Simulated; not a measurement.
# PAs, PBE with spin-orbit coupling: a self-consistent calculation at fixed positions

Program: an electronic-structure code (development build), plane waves with its own PAW datasets. The cell is a known structure type with other elements put in, at an estimated volume. It was generated, and needn't be a real material.

## Input

Lengths are in Å, energies in eV and positions fractional. Keys for the starting density, mixing and convergence are left out.

```yaml
crystal:
  lattice:
    - [0.0, 2.741963, 2.741963]
    - [2.741963, 0.0, 2.741963]
    - [2.741963, 2.741963, 0.0]
  atoms:
    - { symbol: P, position: [0.5, 0.5, 0.5] }
    - { symbol: As, position: [0.0, 0.0, 0.0] }
kpoints:
  mp_grid: { grid: [6, 6, 6], shift: [0.0, 0.0, 0.0] }
magnetization:
  noncollinear: true
  spin_orbit: true
scf:
  occupations: { method: fermi_dirac }
hamiltonian:
  pseudopotentials: { kind: paw_fr }
  xc: pbe
basis:
  ecutwfc: 420
```

## Result

- Free energy: -5611.3961 eV per cell, -2805.6981 eV per atom (its zero depends on the PAW datasets)
- Energy extrapolated to zero smearing: -5611.3739 eV per cell
- Valence electrons: 20
- k-points at the start of the run: 16
- Spin: spinor wavefunctions, with every site's spin moment under 0.01 μB

Electrons near each atom are the smooth valence density's integral over a sphere (radii in Å: P 1.39, As 1.40). The spheres may overlap, only waves up to 11 Å⁻¹ are summed, and the values aren't ionic charges.

| Atom | Electrons |
|---|---|
| P 1 | 4.20 |
| As 2 | 13.76 |

Long-wave Fourier components of the smooth valence density, as its integral over the cell times exp(-iG·r), in electrons:

| h k l | d, Å | Re | Im |
|---|---|---|---|
| 0 0 1 | 3.166 | 8.39 | 0.00 |
| 0 1 0 | 3.166 | 8.39 | 0.00 |
| 1 0 0 | 3.166 | 8.39 | 0.00 |
| 1 1 1 | 3.166 | 8.39 | 0.00 |
| 0 1 1 | 2.742 | 10.7 | 0.00 |
| 1 0 1 | 2.742 | 10.7 | 0.00 |
| 1 1 0 | 2.742 | 10.7 | 0.00 |
| 0 1 -1 | 1.939 | 7.12 | 0.00 |
| 1 0 -1 | 1.939 | 7.12 | 0.00 |
| 1 1 2 | 1.939 | 7.12 | 0.00 |
| 1 2 1 | 1.939 | 7.12 | 0.00 |
| 1 -1 0 | 1.939 | 7.12 | 0.00 |
| 2 1 1 | 1.939 | 7.12 | 0.00 |
| 0 1 2 | 1.653 | 5.87 | 0.00 |

This state isn't known to be the ground state.
